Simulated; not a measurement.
# Pt4Y2, r2SCAN: a self-consistent calculation at fixed positions

Program: an electronic-structure code (development build), plane waves with its own PAW datasets. The cell is strained, with displaced atoms. It was generated, and needn't be a real material.

## Input

Lengths are in Å, energies in eV and positions fractional. Keys for the starting density, mixing and convergence are left out.

```yaml
crystal:
  lattice:
    - [-0.00073, 3.700269, 3.6971]
    - [3.698549, 0.000914, 3.695456]
    - [3.700133, 3.700209, -0.00067]
  atoms:
    - { symbol: Pt, position: [0.653027, 0.56567, 0.648229] }
    - { symbol: Pt, position: [0.141317, 0.630388, 0.644535] }
    - { symbol: Pt, position: [0.564511, 0.657081, 0.112117] }
    - { symbol: Pt, position: [0.624211, 0.128375, 0.638482] }
    - { symbol: "Y", position: [0.02308, 0.016916, 0.993759] }
    - { symbol: "Y", position: [0.226933, 0.299089, 0.237355] }
kpoints:
  mp_grid: { grid: [4, 4, 4], shift: [0.0, 0.0, 0.0] }
magnetization:
  spin_polarized: false
scf:
  occupations: { method: fermi_dirac }
  lower_state_search: "off"
hamiltonian:
  pseudopotentials: { kind: paw }
  xc: r2scan
basis:
  ecutwfc: 500
```

## Result

- Free energy: -57871.5843 eV per cell, -9645.2640 eV per atom (its zero depends on the PAW datasets)
- Energy extrapolated to zero smearing: -57871.5433 eV per cell
- Valence electrons: 94
- k-points at the start of the run: 36
- Spin: not polarised

Electrons near each atom are the smooth valence density's integral over a sphere (radii in Å: Pt 1.40, Y 1.40). The spheres may overlap, only waves up to 11 Å⁻¹ are summed, and the values aren't ionic charges.

| Atom | Electrons |
|---|---|
| Pt 1 | 17.54 |
| Pt 2 | 17.44 |
| Pt 3 | 17.49 |
| Pt 4 | 17.50 |
| Y 5 | 9.10 |
| Y 6 | 9.09 |

Long-wave Fourier components of the smooth valence density, as its integral over the cell times exp(-iG·r), in electrons:

| h k l | d, Å | Re | Im |
|---|---|---|---|
| 1 0 0 | 4.272 | -13.6 | 7.58 |
| 0 0 1 | 4.272 | -7.34 | 16.8 |
| 1 1 1 | 4.271 | -12.7 | -11.8 |
| 0 1 0 | 4.269 | -15.3 | 9.58 |
| 1 0 1 | 3.700 | -7.85 | -3.12 |
| 0 1 1 | 3.700 | 3.95 | 1.39 |
| 1 1 0 | 3.697 | 6.65 | -0.23 |
| 1 1 2 | 2.616 | 8.35 | -8.32 |
| 1 -1 0 | 2.616 | 5.27 | 2.44 |
| 1 0 -1 | 2.616 | 9.04 | -3.07 |
| 2 1 1 | 2.615 | 7.14 | 8.04 |
| 0 1 -1 | 2.615 | 7.38 | 5.25 |
| 1 2 1 | 2.614 | 8.61 | -8.03 |
| 0 1 2 | 2.231 | 15.0 | 13.8 |

This state isn't known to be the ground state.
